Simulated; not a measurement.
# LuFeO4, revPBE0: a self-consistent calculation at fixed positions

Program: an electronic-structure code (development build), plane waves with its own PAW datasets. The cell is a crystal's, with a point defect. It was generated, and needn't be a real material.

## Input

Lengths are in Å, energies in eV and positions fractional. Keys for the starting density, mixing and convergence are left out.

```yaml
crystal:
  lattice:
    - [3.440227, 0.003242, -0.005849]
    - [-1.717306, 2.977526, 0.006282]
    - [-0.016197, -1.976598, 8.428409]
  atoms:
    - { symbol: Lu, position: [0.999071, 0.010012, 0.001861], spin: 0.0 }
    - { symbol: Fe, position: [0.216625, 0.436641, 0.643675], spin: 4.0 }
    - { symbol: O, position: [0.123733, 0.252268, 0.381793], spin: 0.0 }
    - { symbol: O, position: [0.88249, 0.74898, 0.615283], spin: 0.0 }
    - { symbol: O, position: [0.29365, 0.592912, 0.881339], spin: 0.0 }
    - { symbol: O, position: [0.705564, 0.410134, 0.122648], spin: 0.0 }
kpoints:
  mp_grid: { grid: [6, 6, 2], shift: [0, 0, 0] }
magnetization:
  spin_polarized: true
scf:
  occupations: { method: fermi_dirac }
hamiltonian:
  pseudopotentials: { kind: paw }
  xc: revpbe0
basis:
  ecutwfc: 420
```

## Result

- Free energy: -21490.9663 eV per cell, -3581.8277 eV per atom (its zero depends on the PAW datasets)
- Energy extrapolated to zero smearing: -21490.9659 eV per cell
- Valence electrons: 65
- k-points at the start of the run: 40
- Spin: collinear
- Total spin moment of the cell: about 7.0 μB

Electrons near each atom are the smooth valence density's integral over a sphere (radii in Å: Lu 1.40, Fe 1.40, O 0.95). The spheres may overlap, only waves up to 11 Å⁻¹ are summed, and the values aren't ionic charges. The spin moments are the program's own, from other spheres that don't overlap.

| Atom | Electrons | Spin moment, μB |
|---|---|---|
| Lu 1 | 23.08 | 0.01 |
| Fe 2 | 15.41 | 3.98 |
| O 3 | 5.12 | 1.64 |
| O 4 | 5.71 | 0.40 |
| O 5 | 5.79 | 0.19 |
| O 6 | 5.68 | 0.26 |

Long-wave Fourier components of the smooth valence density, as its integral over the cell times exp(-iG·r), in electrons:

| h k l | d, Å | Re | Im |
|---|---|---|---|
| 0 0 1 | 8.431 | 14.1 | 11.3 |
| 0 0 2 | 4.215 | 18.7 | -13.3 |
| 1 0 0 | 2.961 | 23.3 | -10.6 |
| 0 1 -1 | 2.958 | 23.8 | 9.48 |
| 1 -1 0 | 2.958 | 22.4 | 11.7 |
| 1 0 -1 | 2.903 | -1.39 | 4.71 |
| 0 1 0 | 2.901 | -0.89 | -4.90 |
| 1 -1 1 | 2.895 | -0.81 | -3.74 |
| 0 0 3 | 2.810 | 25.5 | 4.59 |
| 1 -1 -1 | 2.697 | 18.6 | -6.35 |
| 1 0 1 | 2.695 | 18.6 | 8.06 |
| 0 1 -2 | 2.693 | 18.4 | -8.86 |
| 1 0 -2 | 2.571 | 12.1 | 5.04 |
| 0 1 1 | 2.570 | 11.3 | -6.17 |

This state isn't known to be the ground state. A hybrid can settle in a wrong state on a partly filled d or f shell, so these values are doubtful.
